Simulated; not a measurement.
# Cd4Na4O6, PBE: a self-consistent calculation at fixed positions

Program: an electronic-structure code (development build), plane waves with its own PAW datasets. The cell is a known structure type with other elements put in, then strained and with its atoms displaced. It was generated, and needn't be a real material.

## Input

Lengths are in Å, energies in eV and positions fractional. Keys for the starting density, mixing and convergence are left out.

```yaml
crystal:
  lattice:
    - [6.543144, 0.163936, 0.076235]
    - [0.167654, 6.370965, 0.081472]
    - [-2.992822, -0.005252, 5.200356]
  atoms:
    - { symbol: Cd, position: [0.342098, 0.131804, 0.073228] }
    - { symbol: Cd, position: [0.662892, 0.614233, 0.42707] }
    - { symbol: Cd, position: [0.661436, 0.8693, 0.935138] }
    - { symbol: Cd, position: [0.33185, 0.383948, 0.570154] }
    - { symbol: Na, position: [0.163761, 0.849959, 0.412709] }
    - { symbol: Na, position: [0.858951, 0.35932, 0.102813] }
    - { symbol: Na, position: [0.846616, 0.155939, 0.584233] }
    - { symbol: Na, position: [0.15901, 0.652509, 0.915995] }
    - { symbol: O, position: [0.36235, 0.430131, 0.252316] }
    - { symbol: O, position: [0.63217, 0.926735, 0.247601] }
    - { symbol: O, position: [0.628922, 0.579092, 0.755402] }
    - { symbol: O, position: [0.367927, 0.074862, 0.748018] }
    - { symbol: O, position: [0.991581, 0.999073, 0.000885] }
    - { symbol: O, position: [0.002434, 0.51051, 0.512393] }
kpoints:
  mp_grid: { grid: [3, 3, 4], shift: [0.5, 0.5, 0.5] }
magnetization:
  spin_polarized: false
scf:
  occupations: { method: fermi_dirac }
  lower_state_search: "off"
hamiltonian:
  pseudopotentials: { kind: paw }
  xc: pbe
basis:
  ecutwfc: 420
```

## Result

- Free energy: -42367.4434 eV per cell, -3026.2460 eV per atom (its zero depends on the PAW datasets)
- Energy extrapolated to zero smearing: -42367.4425 eV per cell
- Valence electrons: 152
- k-points at the start of the run: 18
- Spin: not polarised

Electrons near each atom are the smooth valence density's integral over a sphere (radii in Å: Cd 1.40, Na 1.40, O 0.95). The spheres may overlap, only waves up to 11 Å⁻¹ are summed, and the values aren't ionic charges.

| Atom | Electrons |
|---|---|
| Cd 1 | 19.02 |
| Cd 2 | 19.01 |
| Cd 3 | 19.14 |
| Cd 4 | 19.05 |
| Na 5 | 8.33 |
| Na 6 | 8.33 |
| Na 7 | 8.30 |
| Na 8 | 8.37 |
| O 9 | 5.66 |
| O 10 | 5.68 |
| O 11 | 5.65 |
| O 12 | 5.66 |
| O 13 | 5.56 |
| O 14 | 5.62 |

Long-wave Fourier components of the smooth valence density, as its integral over the cell times exp(-iG·r), in electrons:

| h k l | d, Å | Re | Im |
|---|---|---|---|
| 0 1 0 | 6.363 | -2.98 | 0.64 |
| 1 0 0 | 5.702 | -22.4 | -0.90 |
| 1 0 -1 | 5.385 | -1.71 | 0.52 |
| 0 0 1 | 5.234 | -0.03 | -1.55 |
| 1 1 0 | 4.373 | -26.1 | -0.04 |
| 1 1 -1 | 4.168 | -11.3 | 0.47 |
| 1 -1 0 | 4.130 | 25.0 | 1.15 |
| 0 1 1 | 4.094 | 35.8 | 1.03 |
| 1 -1 -1 | 4.055 | -6.19 | 0.33 |
| 0 1 -1 | 3.992 | 37.2 | 1.18 |
| 2 0 -1 | 3.262 | 2.00 | -0.37 |
| 0 2 0 | 3.182 | 13.7 | -0.46 |
| 1 0 1 | 3.162 | 0.07 | 1.01 |
| 1 0 -2 | 2.998 | 25.9 | 1.45 |

This state isn't known to be the ground state.
